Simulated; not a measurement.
# F8Li4Cs4, LDA: a self-consistent calculation at fixed positions

Program: an electronic-structure code (development build), plane waves with its own PAW datasets. The cell is strained, with displaced atoms. It was generated, and needn't be a real material.

## Input

Lengths are in Å, energies in eV and positions fractional. Keys for the starting density, mixing and convergence are left out.

```yaml
crystal:
  lattice:
    - [6.143241, -0.059191, -0.080421]
    - [3.12894, -5.879369, 0.000749]
    - [0.227651, 0.056423, -8.172415]
  atoms:
    - { symbol: F, position: [0.622269, 0.702225, 0.756966] }
    - { symbol: F, position: [0.356533, 0.339558, 0.242736] }
    - { symbol: Li, position: [0.446068, 0.59201, 0.602157] }
    - { symbol: Li, position: [0.965798, 0.56387, 0.863536] }
    - { symbol: Li, position: [0.545393, 0.421477, 0.369987] }
    - { symbol: Li, position: [0.05674, 0.392434, 0.157367] }
    - { symbol: Cs, position: [0.701569, 0.163295, 0.915766] }
    - { symbol: Cs, position: [0.160521, 0.187571, 0.557326] }
    - { symbol: Cs, position: [0.361459, 0.824169, 0.059427] }
    - { symbol: Cs, position: [0.87881, 0.822245, 0.434225] }
    - { symbol: F, position: [0.128143, 0.725107, 0.750873] }
    - { symbol: F, position: [0.861628, 0.29596, 0.249677] }
    - { symbol: F, position: [0.586093, 0.30239, 0.558155] }
    - { symbol: F, position: [0.151232, 0.262791, 0.919857] }
    - { symbol: F, position: [0.412432, 0.712791, 0.432194] }
    - { symbol: F, position: [0.889531, 0.677352, 0.071639] }
kpoints:
  mp_grid: { grid: [4, 3, 3], shift: [0.0, 0.0, 0.5] }
magnetization:
  spin_polarized: false
scf:
  occupations: { method: fermi_dirac }
  lower_state_search: "off"
hamiltonian:
  pseudopotentials: { kind: paw }
  xc: lda
basis:
  ecutwfc: 420
```

## Result

- Free energy: -29198.3845 eV per cell, -1824.8990 eV per atom (its zero depends on the PAW datasets)
- Energy extrapolated to zero smearing: -29198.3845 eV per cell
- Valence electrons: 104
- k-points at the start of the run: 19
- Spin: not polarised

Electrons near each atom are the smooth valence density's integral over a sphere (radii in Å: F 0.96, Li 1.40, Cs 1.40). The spheres may overlap, only waves up to 11 Å⁻¹ are summed, and the values aren't ionic charges.

| Atom | Electrons |
|---|---|
| F 1 | 6.64 |
| F 2 | 6.67 |
| Li 3 | 5.28 |
| Li 4 | 3.84 |
| Li 5 | 4.86 |
| Li 6 | 4.28 |
| Cs 7 | 6.67 |
| Cs 8 | 6.68 |
| Cs 9 | 6.68 |
| Cs 10 | 6.67 |
| F 11 | 6.65 |
| F 12 | 6.68 |
| F 13 | 6.72 |
| F 14 | 6.68 |
| F 15 | 6.74 |
| F 16 | 6.69 |

Long-wave Fourier components of the smooth valence density, as its integral over the cell times exp(-iG·r), in electrons:

| h k l | d, Å | Re | Im |
|---|---|---|---|
| 0 0 1 | 8.168 | -0.89 | 0.07 |
| 0 1 0 | 5.848 | -12.7 | 0.18 |
| 1 1 0 | 5.480 | 1.61 | -1.64 |
| 1 0 0 | 5.391 | -0.49 | -1.78 |
| 0 1 -1 | 4.788 | 10.6 | -3.92 |
| 0 1 1 | 4.723 | -8.22 | 3.76 |
| 1 1 1 | 4.615 | -15.5 | -2.19 |
| 1 0 1 | 4.590 | 13.3 | 0.23 |
| 1 1 -1 | 4.489 | -15.9 | -1.65 |
| 1 0 -1 | 4.413 | 12.0 | 0.76 |
| 0 0 2 | 4.084 | 2.94 | 2.44 |
| 0 1 -2 | 3.371 | 7.63 | -2.05 |
| 0 1 2 | 3.326 | 8.46 | 2.51 |
| 1 0 2 | 3.325 | -3.23 | -0.34 |

This state isn't known to be the ground state.
